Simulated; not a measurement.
# Na9P2Cs3, r2SCAN: a self-consistent calculation at fixed positions

Program: an electronic-structure code (development build), plane waves with its own PAW datasets. The cell is a known structure type with other elements put in, at an estimated volume. It was generated, and needn't be a real material.

## Input

Lengths are in Å, energies in eV and positions fractional. Keys for the starting density, mixing and convergence are left out.

```yaml
crystal:
  lattice:
    - [3.638138, 6.301437, 0.0]
    - [-3.638138, 6.301437, 0.0]
    - [0.0, 0.0, 8.962717]
  atoms:
    - { symbol: Na, position: [0.6646, 0.1677, 0.3392] }
    - { symbol: Na, position: [0.1677, 0.6646, 0.3392] }
    - { symbol: Na, position: [0.1677, 0.1677, 0.3392] }
    - { symbol: Na, position: [0.8323, 0.8323, 0.6608] }
    - { symbol: Na, position: [0.8323, 0.3354, 0.6608] }
    - { symbol: Na, position: [0.3354, 0.8323, 0.6608] }
    - { symbol: P, position: [0.6667, 0.6666, 0.8096] }
    - { symbol: P, position: [0.3333, 0.3334, 0.1904] }
    - { symbol: Cs, position: [0.0, 0.0, 0.0] }
    - { symbol: Cs, position: [0.6667, 0.6666, 0.3257] }
    - { symbol: Cs, position: [0.3333, 0.3334, 0.6743] }
    - { symbol: Na, position: [0.0, 0.5, 0.0] }
    - { symbol: Na, position: [0.5, 0.0, 0.0] }
    - { symbol: Na, position: [0.5, 0.5, 0.0] }
kpoints:
  mp_grid: { grid: [3, 3, 2], shift: [0.0, 0.0, 0.0] }
magnetization:
  spin_polarized: false
scf:
  occupations: { method: fermi_dirac }
  lower_state_search: "off"
hamiltonian:
  pseudopotentials: { kind: paw }
  xc: r2scan
basis:
  ecutwfc: 500
```

## Result

- Free energy: -31972.5050 eV per cell, -2283.7504 eV per atom (its zero depends on the PAW datasets)
- Energy extrapolated to zero smearing: -31972.4187 eV per cell
- Valence electrons: 118
- k-points at the start of the run: 8
- Spin: not polarised

Electrons near each atom are the smooth valence density's integral over a sphere (radii in Å: Na 1.40, P 1.39, Cs 1.40). The spheres may overlap, only waves up to 11 Å⁻¹ are summed, and the values aren't ionic charges.

| Atom | Electrons |
|---|---|
| Na 1 | 8.41 |
| Na 2 | 8.41 |
| Na 3 | 8.41 |
| Na 4 | 8.41 |
| Na 5 | 8.41 |
| Na 6 | 8.41 |
| P 7 | 4.49 |
| P 8 | 4.49 |
| Cs 9 | 6.69 |
| Cs 10 | 6.69 |
| Cs 11 | 6.69 |
| Na 12 | 8.38 |
| Na 13 | 8.38 |
| Na 14 | 8.38 |

Long-wave Fourier components of the smooth valence density, as its integral over the cell times exp(-iG·r), in electrons:

| h k l | d, Å | Re | Im |
|---|---|---|---|
| 0 0 1 | 8.963 | 2.28 | 0.00 |
| 0 1 0 | 6.301 | -4.49 | 0.00 |
| 1 0 0 | 6.301 | -4.48 | 0.00 |
| 1 1 0 | 6.301 | -4.48 | 0.00 |
| 0 1 1 | 5.155 | -13.8 | 0.00 |
| 0 1 -1 | 5.155 | 4.10 | 0.00 |
| 1 0 1 | 5.155 | -13.8 | 0.00 |
| 1 0 -1 | 5.155 | 4.10 | 0.00 |
| 1 1 1 | 5.155 | 4.10 | 0.00 |
| 1 1 -1 | 5.155 | -13.8 | 0.00 |
| 0 0 2 | 4.481 | -2.97 | 0.00 |
| 0 1 2 | 3.652 | 0.62 | 0.00 |
| 0 1 -2 | 3.652 | -3.86 | 0.00 |
| 1 0 2 | 3.652 | 0.61 | 0.00 |

This state isn't known to be the ground state.
